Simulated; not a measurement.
# BaO2, PBE: a self-consistent calculation at fixed positions

Program: an electronic-structure code (development build), plane waves with its own PAW datasets. The cell is a known structure type with other elements put in, then strained and with its atoms displaced. It was generated, and needn't be a real material.

## Input

Lengths are in Å, energies in eV and positions fractional. Keys for the starting density, mixing and convergence are left out.

```yaml
crystal:
  lattice:
    - [-0.00077, 2.788175, 2.784675]
    - [2.784196, -0.000362, 2.784266]
    - [2.786465, 2.790034, -0.00263]
  atoms:
    - { symbol: Ba, position: [0.000662, 0.989075, 0.015308] }
    - { symbol: O, position: [0.240617, 0.242373, 0.258881] }
    - { symbol: O, position: [0.758813, 0.755165, 0.736371] }
kpoints:
  mp_grid: { grid: [6, 6, 6], shift: [0.0, 0.0, 0.5] }
magnetization:
  spin_polarized: false
scf:
  occupations: { method: fermi_dirac }
  lower_state_search: "off"
hamiltonian:
  pseudopotentials: { kind: paw }
  xc: pbe
basis:
  ecutwfc: 420
```

## Result

- Free energy: -7081.5895 eV per cell, -2360.5298 eV per atom (its zero depends on the PAW datasets)
- Energy extrapolated to zero smearing: -7081.4989 eV per cell
- Valence electrons: 22
- k-points at the start of the run: 108
- Spin: not polarised

Electrons near each atom are the smooth valence density's integral over a sphere (radii in Å: Ba 1.40, O 0.95). The spheres may overlap, only waves up to 11 Å⁻¹ are summed, and the values aren't ionic charges.

| Atom | Electrons |
|---|---|
| Ba 1 | 7.68 |
| O 2 | 5.52 |
| O 3 | 5.52 |

Long-wave Fourier components of the smooth valence density, as its integral over the cell times exp(-iG·r), in electrons:

| h k l | d, Å | Re | Im |
|---|---|---|---|
| 0 0 1 | 3.221 | 3.30 | -0.37 |
| 1 0 0 | 3.218 | 4.51 | -0.02 |
| 0 1 0 | 3.217 | 4.34 | 0.27 |
| 1 1 1 | 3.217 | 3.72 | -0.12 |
| 1 0 1 | 2.789 | -5.49 | -0.44 |
| 1 1 0 | 2.786 | -5.44 | 0.11 |
| 0 1 1 | 2.786 | -5.47 | -0.27 |
| 0 1 -1 | 1.972 | 6.67 | 0.10 |
| 1 1 2 | 1.972 | 6.74 | 0.12 |
| 1 0 -1 | 1.971 | 6.65 | 0.00 |
| 1 -1 0 | 1.970 | 6.63 | -0.10 |
| 2 1 1 | 1.970 | 6.65 | 0.12 |
| 1 2 1 | 1.969 | 6.65 | 0.22 |
| 1 0 2 | 1.682 | 0.53 | -0.02 |

This state isn't known to be the ground state.
